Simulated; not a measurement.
# Co4Ho2, PBE: a self-consistent calculation at fixed positions

Program: an electronic-structure code (development build), plane waves with its own PAW datasets. The cell is a known structure type with other elements put in, then strained and with its atoms displaced. It was generated, and needn't be a real material.

## Input

Lengths are in Å, energies in eV and positions fractional. Keys for the starting density, mixing and convergence are left out.

```yaml
crystal:
  lattice:
    - [0.06706, 3.561403, 3.51241]
    - [3.620512, 0.006673, 3.572797]
    - [3.637346, 3.638623, -0.01016]
  atoms:
    - { symbol: Co, position: [0.629957, 0.590044, 0.613232] }
    - { symbol: Co, position: [0.203488, 0.637591, 0.591047] }
    - { symbol: Co, position: [0.591409, 0.588095, 0.157789] }
    - { symbol: Co, position: [0.647266, 0.14598, 0.592852] }
    - { symbol: Ho, position: [0.993169, 0.998223, 0.991718] }
    - { symbol: Ho, position: [0.24692, 0.212561, 0.277347] }
kpoints:
  mp_grid: { grid: [5, 4, 4], shift: [0.5, 0.5, 0.0] }
magnetization:
  spin_polarized: false
scf:
  occupations: { method: gaussian, width: 0.0476 }
  lower_state_search: "off"
hamiltonian:
  pseudopotentials: { kind: paw }
  xc: pbe
basis:
  ecutwfc: 420
```

## Result

- Free energy: -43136.9980 eV per cell, -7189.4997 eV per atom (its zero depends on the PAW datasets)
- Energy extrapolated to zero smearing: -43136.9497 eV per cell
- Valence electrons: 110
- k-points at the start of the run: 40
- Spin: not polarised

Electrons near each atom are the smooth valence density's integral over a sphere (radii in Å: Co 1.39, Ho 1.40). The spheres may overlap, only waves up to 11 Å⁻¹ are summed, and the values aren't ionic charges.

| Atom | Electrons |
|---|---|
| Co 1 | 17.02 |
| Co 2 | 17.21 |
| Co 3 | 16.97 |
| Co 4 | 16.90 |
| Ho 5 | 19.14 |
| Ho 6 | 19.25 |

Long-wave Fourier components of the smooth valence density, as its integral over the cell times exp(-iG·r), in electrons:

| h k l | d, Å | Re | Im |
|---|---|---|---|
| 0 0 1 | 4.173 | -13.7 | -2.17 |
| 1 1 1 | 4.157 | -9.46 | 2.78 |
| 0 1 0 | 4.148 | -4.89 | -0.87 |
| 1 0 0 | 4.055 | -9.87 | 0.50 |
| 1 0 1 | 3.595 | 5.25 | 3.26 |
| 0 1 1 | 3.594 | 4.48 | 0.68 |
| 1 1 0 | 3.547 | 20.0 | -4.11 |
| 1 1 2 | 2.572 | 24.3 | -3.50 |
| 0 1 -1 | 2.551 | 24.0 | 1.50 |
| 1 2 1 | 2.543 | 22.4 | 2.43 |
| 1 -1 0 | 2.513 | 23.9 | -0.53 |
| 1 0 -1 | 2.507 | 26.3 | -0.07 |
| 2 1 1 | 2.500 | 26.1 | 11.4 |
| 1 0 2 | 2.189 | 25.9 | 27.2 |

This state isn't known to be the ground state.
